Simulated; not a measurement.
# STh, a composed functional: a self-consistent calculation at fixed positions

Program: an electronic-structure code (development build), plane waves with its own PAW datasets. The cell matches entry 1538652 of the Crystallography Open Database, at 1.031 times its volume per atom.

## Input

Lengths are in Å, energies in eV and positions fractional. Keys for the starting density, mixing and convergence are left out.

```yaml
crystal:
  lattice:
    - [0.0, 2.864224, 2.864224]
    - [2.864224, 0.0, 2.864224]
    - [2.864224, 2.864224, 0.0]
  atoms:
    - { symbol: S, position: [0.0, 0.0, 0.0] }
    - { symbol: Th, position: [0.5, 0.5, 0.5] }
kpoints:
  mp_grid: { grid: [5, 5, 5], shift: [0.0, 0.0, 0.0] }
magnetization:
  spin_polarized: false
scf:
  occupations: { method: cold, width: 0.0209 }
  lower_state_search: "off"
hamiltonian:
  pseudopotentials: { kind: paw }
  xc: { exchange: r2scan, correlation: pbe }
basis:
  ecutwfc: 500
```

## Result

- Free energy: -14152.4674 eV per cell, -7076.2337 eV per atom (its zero depends on the PAW datasets)
- Energy extrapolated to zero smearing: -14152.4668 eV per cell
- Valence electrons: 18
- k-points at the start of the run: 10
- Spin: not polarised

Electrons near each atom are the smooth valence density's integral over a sphere (radii in Å: S 1.32, Th 1.40). The spheres may overlap, only waves up to 11 Å⁻¹ are summed, and the values aren't ionic charges.

| Atom | Electrons |
|---|---|
| S 1 | 5.63 |
| Th 2 | 8.59 |

Long-wave Fourier components of the smooth valence density, as its integral over the cell times exp(-iG·r), in electrons:

| h k l | d, Å | Re | Im |
|---|---|---|---|
| 1 1 1 | 3.307 | -1.48 | 0.00 |
| 0 0 1 | 3.307 | -1.48 | 0.00 |
| 0 1 0 | 3.307 | -1.48 | 0.00 |
| 1 0 0 | 3.307 | -1.48 | 0.00 |
| 0 1 1 | 2.864 | 5.84 | 0.00 |
| 1 0 1 | 2.864 | 5.84 | 0.00 |
| 1 1 0 | 2.864 | 5.84 | 0.00 |
| 0 1 -1 | 2.025 | 1.95 | 0.00 |
| 1 0 -1 | 2.025 | 1.95 | 0.00 |
| 1 1 2 | 2.025 | 1.95 | 0.00 |
| 1 2 1 | 2.025 | 1.95 | 0.00 |
| 1 -1 0 | 2.025 | 1.95 | 0.00 |
| 2 1 1 | 2.025 | 1.95 | 0.00 |
| 1 2 2 | 1.727 | -0.08 | 0.00 |

This state isn't known to be the ground state.
